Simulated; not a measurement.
# K4Ag2S8Nb2, r2SCAN: a self-consistent calculation at fixed positions

Program: an electronic-structure code (development build), plane waves with its own PAW datasets. The cell is strained, with displaced atoms. It was generated, and needn't be a real material.

## Input

Lengths are in Å, energies in eV and positions fractional. Keys for the starting density, mixing and convergence are left out.

```yaml
crystal:
  lattice:
    - [-5.730745, -0.007249, -0.001443]
    - [2.868135, 0.042893, 11.160301]
    - [2.873465, 6.42108, 0.023613]
  atoms:
    - { symbol: K, position: [0.561318, 0.116495, 0.752636] }
    - { symbol: K, position: [0.18785, 0.388347, 0.75036] }
    - { symbol: K, position: [0.454843, 0.893915, 0.244972] }
    - { symbol: K, position: [0.794652, 0.610715, 0.246167] }
    - { symbol: Ag, position: [0.886378, 0.756867, 0.749772] }
    - { symbol: Ag, position: [0.127916, 0.254319, 0.245391] }
    - { symbol: S, position: [0.2643, 0.14291, 0.048993] }
    - { symbol: S, position: [0.887645, 0.124144, 0.46999] }
    - { symbol: S, position: [0.578247, 0.37365, 0.455888] }
    - { symbol: S, position: [0.78271, 0.360747, 0.054934] }
    - { symbol: S, position: [0.763963, 0.874922, 0.962938] }
    - { symbol: S, position: [0.113112, 0.865761, 0.539008] }
    - { symbol: S, position: [0.432695, 0.631973, 0.544412] }
    - { symbol: S, position: [0.189707, 0.640649, 0.95805] }
    - { symbol: Nb, position: [0.378035, 0.754947, 0.734532] }
    - { symbol: Nb, position: [0.627267, 0.251178, 0.245642] }
kpoints:
  mp_grid: { grid: [4, 2, 3], shift: [0.0, 0.0, 0.0] }
magnetization:
  spin_polarized: false
scf:
  occupations: { method: fermi_dirac }
  lower_state_search: "off"
hamiltonian:
  pseudopotentials: { kind: paw }
  xc: r2scan
basis:
  ecutwfc: 500
```

## Result

- Free energy: -37768.9082 eV per cell, -2360.5568 eV per atom (its zero depends on the PAW datasets)
- Energy extrapolated to zero smearing: -37768.9082 eV per cell
- Valence electrons: 148
- k-points at the start of the run: 14
- Spin: not polarised

Electrons near each atom are the smooth valence density's integral over a sphere (radii in Å: K 1.40, Ag 1.40, S 1.32, Nb 1.40). The spheres may overlap, only waves up to 11 Å⁻¹ are summed, and the values aren't ionic charges.

| Atom | Electrons |
|---|---|
| K 1 | 7.82 |
| K 2 | 7.82 |
| K 3 | 7.83 |
| K 4 | 7.82 |
| Ag 5 | 18.31 |
| Ag 6 | 18.24 |
| S 7 | 5.62 |
| S 8 | 5.37 |
| S 9 | 5.44 |
| S 10 | 5.72 |
| S 11 | 5.40 |
| S 12 | 5.57 |
| S 13 | 5.49 |
| S 14 | 5.43 |
| Nb 15 | 11.81 |
| Nb 16 | 12.13 |

Long-wave Fourier components of the smooth valence density, as its integral over the cell times exp(-iG·r), in electrons:

| h k l | d, Å | Re | Im |
|---|---|---|---|
| 0 1 0 | 11.159 | 0.89 | -0.47 |
| 0 0 1 | 6.417 | 0.02 | -0.53 |
| 0 1 1 | 5.580 | -42.6 | -0.38 |
| 0 2 0 | 5.580 | -52.9 | 3.06 |
| 0 1 -1 | 5.546 | 43.2 | -3.52 |
| 1 -1 -1 | 5.103 | -2.12 | -0.47 |
| 1 0 -1 | 5.095 | 1.24 | -1.78 |
| 1 0 0 | 5.093 | 2.13 | 0.64 |
| 1 -1 0 | 5.087 | 1.76 | -0.78 |
| 1 -2 -1 | 4.290 | -12.8 | 0.29 |
| 1 1 0 | 4.282 | -11.4 | 2.30 |
| 1 1 -1 | 4.276 | 11.8 | -0.13 |
| 1 -2 0 | 4.272 | -13.0 | 0.42 |
| 0 2 1 | 4.226 | -1.39 | -0.57 |

This state isn't known to be the ground state.
